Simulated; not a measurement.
# Ge4Pd2Gd4, PBE: a self-consistent calculation at fixed positions

Program: an electronic-structure code (development build), plane waves with its own PAW datasets. The cell is a known structure type with other elements put in, then strained and with its atoms displaced. It was generated, and needn't be a real material.

## Input

Lengths are in Å, energies in eV and positions fractional. Keys for the starting density, mixing and convergence are left out.

```yaml
crystal:
  lattice:
    - [6.896031, -0.282493, -0.002967]
    - [-0.282493, 7.277742, -0.128885]
    - [-0.001743, -0.075705, 4.129638]
  atoms:
    - { symbol: Ge, position: [0.119673, 0.621018, 0.493077] }
    - { symbol: Ge, position: [0.373292, 0.12213, 0.498086] }
    - { symbol: Ge, position: [0.879355, 0.376274, 0.502184] }
    - { symbol: Ge, position: [0.631595, 0.874747, 0.508656] }
    - { symbol: Pd, position: [0.002194, 0.015401, 0.513304] }
    - { symbol: Pd, position: [0.509413, 0.489975, 0.518732] }
    - { symbol: Gd, position: [0.173374, 0.32005, 0.001932] }
    - { symbol: Gd, position: [0.68225, 0.179157, 0.989081] }
    - { symbol: Gd, position: [0.825271, 0.677692, 0.000378] }
    - { symbol: Gd, position: [0.312219, 0.824728, 0.981436] }
kpoints:
  mp_grid: { grid: [3, 3, 4], shift: [0.0, 0.0, 0.0] }
magnetization:
  spin_polarized: false
scf:
  occupations: { method: fermi_dirac }
  lower_state_search: "off"
hamiltonian:
  pseudopotentials: { kind: paw }
  xc: pbe
basis:
  ecutwfc: 420
```

## Result

- Free energy: -68434.0362 eV per cell, -6843.4036 eV per atom (its zero depends on the PAW datasets)
- Energy extrapolated to zero smearing: -68432.3974 eV per cell
- Valence electrons: 164
- k-points at the start of the run: 19
- Spin: not polarised

Electrons near each atom are the smooth valence density's integral over a sphere (radii in Å: Ge 1.40, Pd 1.40, Gd 1.40). The spheres may overlap, only waves up to 11 Å⁻¹ are summed, and the values aren't ionic charges.

| Atom | Electrons |
|---|---|
| Ge 1 | 13.22 |
| Ge 2 | 13.13 |
| Ge 3 | 13.26 |
| Ge 4 | 13.09 |
| Pd 5 | 17.24 |
| Pd 6 | 17.16 |
| Gd 7 | 15.91 |
| Gd 8 | 15.95 |
| Gd 9 | 15.90 |
| Gd 10 | 15.94 |

Long-wave Fourier components of the smooth valence density, as its integral over the cell times exp(-iG·r), in electrons:

| h k l | d, Å | Re | Im |
|---|---|---|---|
| 0 1 0 | 7.256 | 0.09 | -2.91 |
| 1 0 0 | 6.880 | 3.04 | 0.92 |
| 1 -1 0 | 5.204 | -4.82 | -1.40 |
| 1 1 0 | 4.805 | -4.85 | -1.71 |
| 0 0 1 | 4.128 | -20.9 | 5.28 |
| 0 1 -1 | 3.645 | 0.82 | 0.66 |
| 0 2 0 | 3.628 | -2.79 | -0.73 |
| 1 0 -1 | 3.544 | 1.17 | 1.02 |
| 1 0 1 | 3.535 | 0.03 | -2.84 |
| 0 1 1 | 3.533 | -0.17 | 2.98 |
| 2 0 0 | 3.440 | -3.79 | -2.53 |
| 1 -2 0 | 3.320 | -4.08 | 3.62 |
| 1 -1 1 | 3.272 | -14.0 | 0.31 |
| 2 -1 0 | 3.209 | 0.02 | 4.13 |

This state isn't known to be the ground state.
